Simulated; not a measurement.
# Ni2H2Sr, a composed functional: a self-consistent calculation at fixed positions

Program: an electronic-structure code (development build), plane waves with its own PAW datasets. The cell is a known structure type with other elements put in, at an estimated volume. It was generated, and needn't be a real material.

## Input

Lengths are in Å, energies in eV and positions fractional. Keys for the starting density, mixing and convergence are left out.

```yaml
crystal:
  lattice:
    - [2.032274, 3.52, 0.0]
    - [-2.032274, 3.52, 0.0]
    - [0.0, 0.0, 4.347472]
  atoms:
    - { symbol: Ni, position: [0.3333, 0.3334, 0.4656], spin: 2.0 }
    - { symbol: Ni, position: [0.6667, 0.6666, 0.5344], spin: 2.0 }
    - { symbol: H, position: [0.3333, 0.3334, 0.1067], spin: 0.0 }
    - { symbol: H, position: [0.6667, 0.6666, 0.8933], spin: 0.0 }
    - { symbol: Sr, position: [0.0, 0.0, 0.0], spin: 0.0 }
kpoints:
  mp_grid: { grid: [5, 5, 4], shift: [0, 0, 0] }
magnetization:
  spin_polarized: true
scf:
  occupations: { method: gaussian, width: 0.2547 }
hamiltonian:
  pseudopotentials: { kind: paw }
  xc: { preset: r2scan0, exx: 0.208 }
basis:
  ecutwfc: 500
```

## Result

- Free energy: -15272.8710 eV per cell, -3054.5742 eV per atom (its zero depends on the PAW datasets)
- Energy extrapolated to zero smearing: -15272.8622 eV per cell
- Valence electrons: 48
- k-points at the start of the run: 33
- Spin: collinear
- Total spin moment of the cell: about 2.0 μB

Electrons near each atom are the smooth valence density's integral over a sphere (radii in Å: Ni 1.38, H 0.66, Sr 1.40). The spheres may overlap, only waves up to 11 Å⁻¹ are summed, and the values aren't ionic charges. The spin moments are the program's own, from other spheres that don't overlap.

| Atom | Electrons | Spin moment, μB |
|---|---|---|
| Ni 1 | 17.72 | 0.89 |
| Ni 2 | 17.72 | 0.89 |
| H 3 | 0.72 | -0.02 |
| H 4 | 0.72 | -0.02 |
| Sr 5 | 8.16 | 0.02 |

Long-wave Fourier components of the smooth valence density, as its integral over the cell times exp(-iG·r), in electrons:

| h k l | d, Å | Re | Im |
|---|---|---|---|
| 0 0 1 | 4.348 | -22.5 | 0.00 |
| 0 1 0 | 3.520 | -9.85 | 0.00 |
| 1 0 0 | 3.520 | -9.83 | 0.00 |
| 1 1 0 | 3.520 | -9.83 | 0.00 |
| 0 1 1 | 2.736 | 10.6 | 0.00 |
| 0 1 -1 | 2.736 | 21.9 | 0.00 |
| 1 1 1 | 2.736 | 21.9 | 0.00 |
| 1 1 -1 | 2.736 | 10.6 | 0.00 |
| 1 0 1 | 2.736 | 10.6 | 0.00 |
| 1 0 -1 | 2.736 | 21.9 | 0.00 |
| 0 0 2 | 2.174 | 23.6 | 0.00 |
| 1 2 0 | 2.032 | 24.6 | 0.00 |
| 1 -1 0 | 2.032 | 24.6 | 0.00 |
| 2 1 0 | 2.032 | 24.6 | 0.00 |

This state isn't known to be the ground state.
